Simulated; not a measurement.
# VSi17C18, PBE +U: a self-consistent calculation at fixed positions

Program: an electronic-structure code (development build), plane waves with its own PAW datasets. The cell is a crystal's, with a point defect. It was generated, and needn't be a real material.

## Input

Lengths are in Å, energies in eV and positions fractional. Keys for the starting density, mixing and convergence are left out.

```yaml
crystal:
  lattice:
    - [9.21875028, 0.0, 0.0]
    - [-4.60937514, 7.98367194, 0.0]
    - [0.0, 0.0, 4.96276057]
  atoms:
    - { symbol: V, position: [0.111111111, 0.888888889, 0.0], spin: 1.0 }
    - { symbol: Si, position: [0.111111111, 0.222222222, 0.0] }
    - { symbol: Si, position: [0.111111111, 0.555555556, 0.0] }
    - { symbol: Si, position: [0.444444444, 0.888888889, 0.0] }
    - { symbol: Si, position: [0.444444444, 0.222222222, 0.0] }
    - { symbol: Si, position: [0.444444444, 0.555555556, 0.0] }
    - { symbol: Si, position: [0.777777778, 0.888888889, 0.0] }
    - { symbol: Si, position: [0.777777778, 0.222222222, 0.0] }
    - { symbol: Si, position: [0.777777778, 0.555555556, 0.0] }
    - { symbol: Si, position: [0.222222222, 0.777777778, 0.5] }
    - { symbol: Si, position: [0.222222222, 0.111111111, 0.5] }
    - { symbol: Si, position: [0.222222222, 0.444444444, 0.5] }
    - { symbol: Si, position: [0.555555556, 0.777777778, 0.5] }
    - { symbol: Si, position: [0.555555556, 0.111111111, 0.5] }
    - { symbol: Si, position: [0.555555556, 0.444444444, 0.5] }
    - { symbol: Si, position: [0.888888889, 0.777777778, 0.5] }
    - { symbol: Si, position: [0.888888889, 0.111111111, 0.5] }
    - { symbol: Si, position: [0.888888889, 0.444444444, 0.5] }
    - { symbol: C, position: [0.111111111, 0.888888889, 0.404112373] }
    - { symbol: C, position: [0.111111111, 0.222222222, 0.379] }
    - { symbol: C, position: [0.111111111, 0.555555556, 0.379] }
    - { symbol: C, position: [0.444444444, 0.888888889, 0.379] }
    - { symbol: C, position: [0.444444444, 0.222222222, 0.379] }
    - { symbol: C, position: [0.444444444, 0.555555556, 0.379] }
    - { symbol: C, position: [0.777777778, 0.888888889, 0.379] }
    - { symbol: C, position: [0.777777778, 0.222222222, 0.379] }
    - { symbol: C, position: [0.777777778, 0.555555556, 0.379] }
    - { symbol: C, position: [0.22961532, 0.77038468, 0.870948916] }
    - { symbol: C, position: [0.22961532, 0.125897307, 0.870948916] }
    - { symbol: C, position: [0.222222222, 0.444444444, 0.879] }
    - { symbol: C, position: [0.555555556, 0.777777778, 0.879] }
    - { symbol: C, position: [0.555555556, 0.111111111, 0.879] }
    - { symbol: C, position: [0.555555556, 0.444444444, 0.879] }
    - { symbol: C, position: [0.874102693, 0.77038468, 0.870948916] }
    - { symbol: C, position: [0.888888889, 0.111111111, 0.879] }
    - { symbol: C, position: [0.888888889, 0.444444444, 0.879] }
kpoints:
  mp_grid: { grid: [3, 3, 4], shift: [0.0, 0.0, 0.0] }
magnetization:
  spin_polarized: true
scf:
  occupations: { method: gaussian, width: 0.0205 }
hamiltonian:
  pseudopotentials: { kind: paw }
  xc: pbe
  hubbard:
    projectors: all-electron-ortho-atomic
    sites: [{ species: V, l: d, u_eff: 4.03 }]
basis:
  ecutwfc: 420
```

## Result

- Free energy: -18238.9956 eV per cell, -506.6388 eV per atom (its zero depends on the PAW datasets)
- Energy extrapolated to zero smearing: -18238.9956 eV per cell
- Valence electrons: 153
- k-points at the start of the run: 19 (the crystal's symmetry wasn't imposed)
- Spin: collinear
- Total spin moment of the cell: about 1.0 μB

Electrons near each atom are the smooth valence density's integral over a sphere (radii in Å: V 1.40, Si 1.40, C 1.06). The spheres may overlap, only waves up to 11 Å⁻¹ are summed, and the values aren't ionic charges. The spin moments are the program's own, from other spheres that don't overlap.

| Atom | Electrons | Spin moment, μB |
|---|---|---|
| V 1 | 12.77 | 0.94 |
| Si 2 | 4.67 | 0.00 |
| Si 3 | 4.68 | 0.00 |
| Si 4 | 4.67 | 0.00 |
| Si 5 | 4.67 | 0.00 |
| Si 6 | 4.60 | 0.00 |
| Si 7 | 4.67 | 0.00 |
| Si 8 | 4.60 | 0.00 |
| Si 9 | 4.68 | 0.00 |
| Si 10 | 4.73 | 0.00 |
| Si 11 | 4.72 | 0.00 |
| Si 12 | 4.60 | 0.00 |
| Si 13 | 4.60 | 0.00 |
| Si 14 | 4.61 | 0.00 |
| Si 15 | 4.60 | 0.00 |
| Si 16 | 4.73 | 0.00 |
| Si 17 | 4.61 | 0.00 |
| Si 18 | 4.61 | 0.00 |
| C 19 | 4.32 | -0.03 |
| C 20 | 4.30 | 0.00 |
| C 21 | 4.30 | 0.00 |
| C 22 | 4.30 | 0.00 |
| C 23 | 4.30 | 0.00 |
| C 24 | 4.30 | 0.00 |
| C 25 | 4.30 | 0.00 |
| C 26 | 4.30 | 0.00 |
| C 27 | 4.30 | 0.00 |
| C 28 | 4.33 | -0.04 |
| C 29 | 4.33 | -0.04 |
| C 30 | 4.30 | -0.01 |
| C 31 | 4.30 | -0.01 |
| C 32 | 4.30 | 0.00 |
| C 33 | 4.30 | -0.01 |
| C 34 | 4.33 | -0.04 |
| C 35 | 4.30 | 0.00 |
| C 36 | 4.30 | 0.00 |

Eigenvalues of the Hubbard occupation matrices (spin up; spin down):

- V 1 3d: 0.11 0.36 0.44 0.45 0.97; 0.07 0.09 0.29 0.32 0.32

Long-wave Fourier components of the smooth valence density, as its integral over the cell times exp(-iG·r), in electrons:

| h k l | d, Å | Re | Im |
|---|---|---|---|
| 0 1 0 | 7.984 | 6.05 | 5.39 |
| 1 0 0 | 7.984 | 6.06 | -5.38 |
| 1 -1 0 | 7.984 | 1.64 | -7.94 |
| 0 0 1 | 4.963 | 7.59 | 0.83 |
| 1 1 0 | 4.609 | 7.38 | 0.00 |
| 1 -2 0 | 4.609 | -3.69 | -6.39 |
| 2 -1 0 | 4.609 | -3.67 | -6.36 |
| 0 1 1 | 4.215 | 5.14 | 4.76 |
| 0 1 -1 | 4.215 | 5.70 | 4.60 |
| 1 0 1 | 4.215 | 5.73 | -4.63 |
| 1 0 -1 | 4.215 | 5.12 | -4.75 |
| 1 -1 1 | 4.215 | 1.56 | -6.81 |
| 1 -1 -1 | 4.215 | 1.14 | -7.27 |
| 0 2 0 | 3.992 | 0.59 | 7.21 |

This state isn't known to be the ground state.
